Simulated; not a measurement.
# Cu2Br2Na4, a composed functional: a self-consistent calculation at fixed positions

Program: an electronic-structure code (development build), plane waves with its own PAW datasets. The cell is a known structure type with other elements put in, then strained and with its atoms displaced. It was generated, and needn't be a real material.

## Input

Lengths are in Å, energies in eV and positions fractional. Keys for the starting density, mixing and convergence are left out.

```yaml
crystal:
  lattice:
    - [4.484674, 3.615465, -0.013901]
    - [4.491394, -3.623812, 0.055121]
    - [-0.025198, 0.052409, -5.57977]
  atoms:
    - { symbol: Cu, position: [0.458005, 0.47414, 0.960153] }
    - { symbol: Cu, position: [0.515918, 0.491678, 0.501016] }
    - { symbol: Br, position: [0.263241, 0.735555, 0.788011] }
    - { symbol: Br, position: [0.736246, 0.243095, 0.275058] }
    - { symbol: Na, position: [0.714356, 0.943339, 0.713474] }
    - { symbol: Na, position: [0.298028, 0.995942, 0.240317] }
    - { symbol: Na, position: [0.918663, 0.743766, 0.325975] }
    - { symbol: Na, position: [0.998657, 0.355291, 0.755644] }
kpoints:
  mp_grid: { grid: [3, 3, 3], shift: [0.0, 0.0, 0.0] }
magnetization:
  spin_polarized: false
scf:
  occupations: { method: fermi_dirac }
  lower_state_search: "off"
hamiltonian:
  pseudopotentials: { kind: paw }
  xc: { exchange: b88, correlation: lda }
basis:
  ecutwfc: 420
```

## Result

- Free energy: -24999.0859 eV per cell, -3124.8857 eV per atom (its zero depends on the PAW datasets)
- Energy extrapolated to zero smearing: -24999.0274 eV per cell
- Valence electrons: 88
- k-points at the start of the run: 14
- Spin: not polarised

Electrons near each atom are the smooth valence density's integral over a sphere (radii in Å: Cu 1.40, Br 1.40, Na 1.40). The spheres may overlap, only waves up to 11 Å⁻¹ are summed, and the values aren't ionic charges.

| Atom | Electrons |
|---|---|
| Cu 1 | 18.96 |
| Cu 2 | 18.80 |
| Br 3 | 6.68 |
| Br 4 | 6.40 |
| Na 5 | 8.30 |
| Na 6 | 8.26 |
| Na 7 | 8.33 |
| Na 8 | 8.29 |

Long-wave Fourier components of the smooth valence density, as its integral over the cell times exp(-iG·r), in electrons:

| h k l | d, Å | Re | Im |
|---|---|---|---|
| 0 1 0 | 5.639 | -24.8 | 0.89 |
| 1 0 0 | 5.630 | -24.5 | 1.35 |
| 0 0 1 | 5.579 | -4.85 | 5.07 |
| 1 1 0 | 4.488 | 26.5 | 6.22 |
| 0 1 -1 | 4.007 | -2.98 | 5.24 |
| 1 0 1 | 3.981 | -3.07 | -12.9 |
| 1 0 -1 | 3.945 | 0.16 | -9.40 |
| 0 1 1 | 3.926 | 1.99 | -13.7 |
| 1 -1 0 | 3.619 | 21.2 | -0.77 |
| 1 1 -1 | 3.513 | 3.54 | 1.58 |
| 1 1 1 | 3.481 | -1.94 | 2.99 |
| 1 -1 1 | 3.063 | -26.5 | 4.81 |
| 1 -1 -1 | 3.010 | 21.3 | 4.83 |
| 0 2 0 | 2.820 | 25.7 | 15.6 |

This state isn't known to be the ground state.
